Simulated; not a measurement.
# YSi2Ir2, BLYP: a self-consistent calculation at fixed positions

Program: an electronic-structure code (development build), plane waves with its own PAW datasets. The cell is a known structure type with other elements put in, at an estimated volume. It was generated, and needn't be a real material.

## Input

Lengths are in Å, energies in eV and positions fractional. Keys for the starting density, mixing and convergence are left out.

```yaml
crystal:
  lattice:
    - [0.0, 4.144407, 0.0]
    - [4.144407, 0.0, 0.0]
    - [2.072204, 2.072204, -4.887643]
  atoms:
    - { symbol: "Y", position: [0.0, 0.0, 0.0] }
    - { symbol: Si, position: [0.375, 0.375, 0.25] }
    - { symbol: Si, position: [0.625, 0.625, 0.75] }
    - { symbol: Ir, position: [0.75, 0.25, 0.5] }
    - { symbol: Ir, position: [0.25, 0.75, 0.5] }
kpoints:
  mp_grid: { grid: [5, 5, 4], shift: [0.0, 0.0, 0.5] }
magnetization:
  spin_polarized: false
scf:
  occupations: { method: fermi_dirac }
  lower_state_search: "off"
hamiltonian:
  pseudopotentials: { kind: paw }
  xc: blyp
basis:
  ecutwfc: 420
```

## Result

- Free energy: -29066.3806 eV per cell, -5813.2761 eV per atom (its zero depends on the PAW datasets)
- Energy extrapolated to zero smearing: -29066.3492 eV per cell
- Valence electrons: 53
- k-points at the start of the run: 30
- Spin: not polarised

Electrons near each atom are the smooth valence density's integral over a sphere (radii in Å: Y 1.40, Si 1.40, Ir 1.40). The spheres may overlap, only waves up to 11 Å⁻¹ are summed, and the values aren't ionic charges.

| Atom | Electrons |
|---|---|
| Y 1 | 8.87 |
| Si 2 | 4.03 |
| Si 3 | 4.03 |
| Ir 4 | 16.28 |
| Ir 5 | 16.28 |

Long-wave Fourier components of the smooth valence density, as its integral over the cell times exp(-iG·r), in electrons:

| h k l | d, Å | Re | Im |
|---|---|---|---|
| 0 0 1 | 4.888 | -19.5 | 0.00 |
| 0 1 0 | 3.816 | 4.03 | 0.00 |
| 0 1 1 | 3.816 | 4.03 | 0.00 |
| 1 0 0 | 3.816 | 4.03 | 0.00 |
| 1 0 1 | 3.816 | 4.03 | 0.00 |
| 1 -1 0 | 2.930 | -12.4 | 0.00 |
| 1 1 1 | 2.930 | -12.4 | 0.00 |
| 0 1 2 | 2.562 | 5.16 | 0.00 |
| 0 1 -1 | 2.562 | 5.16 | 0.00 |
| 1 0 2 | 2.562 | 5.16 | 0.00 |
| 1 0 -1 | 2.562 | 5.16 | 0.00 |
| 1 1 0 | 2.513 | 20.4 | 0.00 |
| 1 1 2 | 2.513 | 20.4 | 0.00 |
| 1 -1 1 | 2.513 | 20.4 | 0.00 |

This state isn't known to be the ground state.
